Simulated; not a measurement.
# As4Ge2, a composed functional: a self-consistent calculation at fixed positions

Program: an electronic-structure code (development build), plane waves with its own PAW datasets. The cell is a known structure type with other elements put in, at an estimated volume. It was generated, and needn't be a real material.

## Input

Lengths are in Å, energies in eV and positions fractional. Keys for the starting density, mixing and convergence are left out.

```yaml
crystal:
  lattice:
    - [0.0, 3.415188, 0.0]
    - [4.723992, -1.707594, 0.0]
    - [-0.854499, 1.707594, -6.850459]
  atoms:
    - { symbol: As, position: [0.2069, 0.2541, 0.9743] }
    - { symbol: As, position: [0.9271, 0.7459, 0.0257] }
    - { symbol: Ge, position: [0.8444, 0.3844, 0.6956] }
    - { symbol: Ge, position: [0.1556, 0.6156, 0.3044] }
    - { symbol: As, position: [0.5828, 0.7968, 0.6072] }
    - { symbol: As, position: [0.3932, 0.2032, 0.3928] }
kpoints:
  mp_grid: { grid: [6, 4, 3], shift: [0.0, 0.5, 0.5] }
magnetization:
  spin_polarized: false
scf:
  occupations: { method: fermi_dirac }
  lower_state_search: "off"
hamiltonian:
  pseudopotentials: { kind: paw }
  xc:
    exchange: { pbe: { weight: 1.0, kappa: 1.135, mu: 0.1354 } }
    correlation: pbe
basis:
  ecutwfc: 420
```

## Result

- Free energy: -27766.3762 eV per cell, -4627.7294 eV per atom (its zero depends on the PAW datasets)
- Energy extrapolated to zero smearing: -27766.3258 eV per cell
- Valence electrons: 88
- k-points at the start of the run: 36
- Spin: not polarised

Electrons near each atom are the smooth valence density's integral over a sphere (radii in Å: As 1.40, Ge 1.40). The spheres may overlap, only waves up to 11 Å⁻¹ are summed, and the values aren't ionic charges.

| Atom | Electrons |
|---|---|
| As 1 | 14.03 |
| As 2 | 14.03 |
| Ge 3 | 12.93 |
| Ge 4 | 12.93 |
| As 5 | 13.90 |
| As 6 | 13.90 |

Long-wave Fourier components of the smooth valence density, as its integral over the cell times exp(-iG·r), in electrons:

| h k l | d, Å | Re | Im |
|---|---|---|---|
| 0 0 1 | 6.851 | -2.94 | 0.00 |
| 0 1 0 | 4.688 | -10.9 | 0.00 |
| 0 1 -1 | 4.113 | -4.03 | 0.00 |
| 0 1 1 | 3.663 | 3.23 | 0.00 |
| 0 0 2 | 3.425 | 9.33 | 0.00 |
| 1 0 0 | 3.154 | 6.03 | -6.66 |
| 1 -1 1 | 3.154 | 6.04 | -6.66 |
| 1 0 1 | 3.095 | 1.13 | -5.83 |
| 1 -1 0 | 3.095 | 1.11 | -5.81 |
| 0 1 -2 | 2.945 | -4.88 | 0.00 |
| 1 0 -1 | 2.679 | 37.5 | -2.41 |
| 1 -1 2 | 2.679 | 37.5 | -2.42 |
| 0 1 2 | 2.616 | 26.2 | -0.01 |
| 1 0 2 | 2.575 | 21.9 | -5.74 |

This state isn't known to be the ground state.
